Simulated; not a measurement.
# Bi2O9SrTa2, r2SCAN: a self-consistent calculation at fixed positions

Program: an electronic-structure code (development build), plane waves with its own PAW datasets. The cell is strained, with displaced atoms. It was generated, and needn't be a real material.

## Input

Lengths are in Å, energies in eV and positions fractional. Keys for the starting density, mixing and convergence are left out.

```yaml
crystal:
  lattice:
    - [-2.00888843, 2.06215082, 12.81961313]
    - [1.97321165, -1.84609158, 12.78029377]
    - [2.0498761, 1.88707925, -12.78586622]
  atoms:
    - { symbol: Bi, position: [0.20184433, 0.20122685, 0.00443044] }
    - { symbol: Bi, position: [0.80513813, 0.80762121, 0.01454001] }
    - { symbol: O, position: [0.49724593, 0.50002522, 0.99653856] }
    - { symbol: O, position: [0.34568901, 0.35102515, 0.00448724] }
    - { symbol: O, position: [0.65989871, 0.64738811, 0.00329333] }
    - { symbol: Sr, position: [0.00527947, 0.99847242, 0.00049246] }
    - { symbol: O, position: [0.75569226, 0.24597547, 0.50093861] }
    - { symbol: O, position: [0.25188833, 0.74315353, 0.49616829] }
    - { symbol: O, position: [0.56859944, 0.09000916, 0.50598859] }
    - { symbol: O, position: [0.07733123, 0.5755418, 0.50159988] }
    - { symbol: O, position: [0.4281222, 0.93903016, 0.5184188] }
    - { symbol: O, position: [0.9194347, 0.43298262, 0.50474106] }
    - { symbol: Ta, position: [0.41615074, 0.41515165, 0.00377631] }
    - { symbol: Ta, position: [0.58157303, 0.58241531, 0.99178013] }
kpoints:
  mp_grid: { grid: [5, 5, 6], shift: [0.0, 0.0, 0.5] }
magnetization:
  spin_polarized: false
scf:
  occupations: { method: fermi_dirac }
  lower_state_search: "off"
hamiltonian:
  pseudopotentials: { kind: paw }
  xc: r2scan
basis:
  ecutwfc: 500
```

## Result

- Free energy: -53393.9058 eV per cell, -3813.8504 eV per atom (its zero depends on the PAW datasets)
- Energy extrapolated to zero smearing: -53393.9008 eV per cell
- Valence electrons: 120
- k-points at the start of the run: 75
- Spin: not polarised

Electrons near each atom are the smooth valence density's integral over a sphere (radii in Å: Bi 1.40, O 0.95, Sr 1.40, Ta 1.40). The spheres may overlap, only waves up to 11 Å⁻¹ are summed, and the values aren't ionic charges.

| Atom | Electrons |
|---|---|
| Bi 1 | 12.43 |
| Bi 2 | 12.45 |
| O 3 | 5.72 |
| O 4 | 5.83 |
| O 5 | 5.89 |
| Sr 6 | 8.01 |
| O 7 | 5.64 |
| O 8 | 5.64 |
| O 9 | 5.80 |
| O 10 | 5.82 |
| O 11 | 5.79 |
| O 12 | 5.81 |
| Ta 13 | 12.14 |
| Ta 14 | 12.34 |

Long-wave Fourier components of the smooth valence density, as the integral over the cell of the density times exp(-iG·r), in electrons:

| h k l | d, Å | Re | Im |
|---|---|---|---|
| 1 1 -1 | 12.799 | 1.79 | -0.50 |
| 2 2 -2 | 6.399 | 4.62 | -0.44 |
| 3 3 -3 | 4.266 | -21.0 | -0.01 |
| 1 0 -1 | 3.975 | -13.1 | 0.66 |
| 0 1 0 | 3.972 | -13.5 | -0.87 |
| 1 0 0 | 3.912 | -13.0 | -0.43 |
| 0 1 -1 | 3.892 | -13.1 | 0.35 |
| 2 1 -2 | 3.643 | -2.93 | -0.66 |
| 1 2 -1 | 3.634 | -4.44 | 0.31 |
| 2 1 -1 | 3.607 | -4.84 | -0.22 |
| 1 2 -2 | 3.560 | -2.73 | -0.09 |
| 4 4 -4 | 3.200 | -12.5 | -0.89 |
| 3 2 -3 | 3.168 | 27.8 | 0.25 |
| 2 3 -2 | 3.158 | 27.8 | 0.44 |

This state isn't known to be the ground state.
